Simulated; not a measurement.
# TiS2Li, a composed functional: a self-consistent calculation at fixed positions

Program: an electronic-structure code (development build), plane waves with its own PAW datasets. The cell is strained, with displaced atoms. It was generated, and needn't be a real material.

## Input

Lengths are in Å, energies in eV and positions fractional. Keys for the starting density, mixing and convergence are left out.

```yaml
crystal:
  lattice:
    - [1.668289, 2.819145, -0.060086]
    - [-1.765782, 2.875432, -0.003081]
    - [-0.101979, -0.065241, 6.360195]
  atoms:
    - { symbol: Ti, position: [0.953328, 0.995175, 0.994063], spin: 1.0 }
    - { symbol: S, position: [0.359423, 0.354319, 0.236415] }
    - { symbol: S, position: [0.651324, 0.676372, 0.762852] }
    - { symbol: Li, position: [0.016772, 0.97874, 0.493323] }
kpoints:
  mp_grid: { grid: [6, 6, 3], shift: [0, 0, 0] }
magnetization:
  spin_polarized: true
scf:
  occupations: { method: fermi_dirac, width: 0.1164 }
hamiltonian:
  pseudopotentials: { kind: paw }
  xc: { preset: r2scan0, exx: 0.195 }
basis:
  ecutwfc: 500
```

## Result

- Free energy: -4525.9975 eV per cell, -1131.4994 eV per atom (its zero depends on the PAW datasets)
- Energy extrapolated to zero smearing: -4525.9973 eV per cell
- Valence electrons: 27
- k-points at the start of the run: 56
- Spin: collinear
- Total spin moment of the cell: about 1.0 μB

Electrons near each atom are the smooth valence density's integral over a sphere (radii in Å: Ti 1.40, S 1.32, Li 1.40). The spheres may overlap, only waves up to 11 Å⁻¹ are summed, and the values aren't ionic charges. The spin moments are the program's own, from other spheres that don't overlap.

| Atom | Electrons | Spin moment, μB |
|---|---|---|
| Ti 1 | 11.08 | 0.73 |
| S 2 | 5.54 | -0.01 |
| S 3 | 5.58 | 0.00 |
| Li 4 | 2.83 | 0.01 |

Long-wave Fourier components of the smooth valence density, as its integral over the cell times exp(-iG·r), in electrons:

| h k l | d, Å | Re | Im |
|---|---|---|---|
| 0 0 1 | 6.356 | 8.72 | 0.27 |
| 0 0 2 | 3.178 | 3.57 | 0.71 |
| 0 1 0 | 2.984 | 6.25 | 0.76 |
| 1 0 0 | 2.895 | 5.47 | 1.97 |
| 1 1 0 | 2.846 | 6.64 | 2.49 |
| 0 1 1 | 2.719 | 1.01 | 0.53 |
| 0 1 -1 | 2.683 | 8.28 | -0.54 |
| 1 0 -1 | 2.675 | 7.79 | 1.83 |
| 1 1 -1 | 2.619 | 0.52 | 2.40 |
| 1 0 1 | 2.597 | 1.00 | 2.34 |
| 1 1 1 | 2.576 | 7.74 | 1.66 |
| 0 1 2 | 2.194 | 7.78 | 0.84 |
| 1 0 -2 | 2.183 | 8.49 | 0.75 |
| 0 1 -2 | 2.157 | 8.29 | -0.33 |

This state isn't known to be the ground state. A hybrid can settle in a wrong state on a partly filled d or f shell, so these values are doubtful.
